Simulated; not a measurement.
# Ce2Si2Os2, PBE: a self-consistent calculation at fixed positions

Program: an electronic-structure code (development build), plane waves with its own PAW datasets. The cell is strained, with displaced atoms. It was generated, and needn't be a real material.

## Input

Lengths are in Å, energies in eV and positions fractional. Keys for the starting density, mixing and convergence are left out.

```yaml
crystal:
  lattice:
    - [4.250342, 0.023855, -0.026167]
    - [0.023855, 4.23333, -0.030044]
    - [-0.043684, -0.050156, 7.303946]
  atoms:
    - { symbol: Ce, position: [0.289568, 0.210785, 0.694395] }
    - { symbol: Ce, position: [0.813264, 0.717001, 0.29924] }
    - { symbol: Si, position: [0.28129, 0.233718, 0.199985] }
    - { symbol: Si, position: [0.738577, 0.710322, 0.838151] }
    - { symbol: Os, position: [0.760197, 0.286688, 0.001125] }
    - { symbol: Os, position: [0.228012, 0.83498, 0.022648] }
kpoints:
  mp_grid: { grid: [4, 4, 3], shift: [0.5, 0.5, 0.5] }
magnetization:
  spin_polarized: false
scf:
  occupations: { method: fermi_dirac }
  lower_state_search: "off"
hamiltonian:
  pseudopotentials: { kind: paw }
  xc: pbe
basis:
  ecutwfc: 420
```

## Result

- Free energy: -37193.6584 eV per cell, -6198.9431 eV per atom (its zero depends on the PAW datasets)
- Energy extrapolated to zero smearing: -37193.4590 eV per cell
- Valence electrons: 64
- k-points at the start of the run: 24
- Spin: not polarised

Electrons near each atom are the smooth valence density's integral over a sphere (radii in Å: Ce 1.40, Si 1.40, Os 1.40). The spheres may overlap, only waves up to 11 Å⁻¹ are summed, and the values aren't ionic charges.

| Atom | Electrons |
|---|---|
| Ce 1 | 9.36 |
| Ce 2 | 9.47 |
| Si 3 | 4.00 |
| Si 4 | 3.94 |
| Os 5 | 15.14 |
| Os 6 | 15.19 |

Long-wave Fourier components of the smooth valence density, as its integral over the cell times exp(-iG·r), in electrons:

| h k l | d, Å | Re | Im |
|---|---|---|---|
| 0 0 1 | 7.303 | 25.1 | -2.63 |
| 1 0 0 | 4.250 | 2.83 | -0.20 |
| 0 1 0 | 4.233 | 3.29 | -1.33 |
| 1 0 -1 | 3.693 | -4.58 | 4.66 |
| 0 1 -1 | 3.684 | -6.81 | -2.09 |
| 1 0 1 | 3.654 | 8.18 | -2.83 |
| 0 0 2 | 3.651 | 9.10 | -3.04 |
| 0 1 1 | 3.640 | 12.1 | 0.51 |
| 1 1 0 | 3.016 | 5.98 | -5.70 |
| 1 -1 0 | 2.982 | -6.20 | -12.5 |
| 1 1 -1 | 2.806 | 17.2 | -5.09 |
| 1 0 -2 | 2.786 | 9.26 | -0.55 |
| 0 1 -2 | 2.784 | 5.95 | 1.40 |
| 1 1 1 | 2.770 | 17.9 | -7.10 |

This state isn't known to be the ground state.
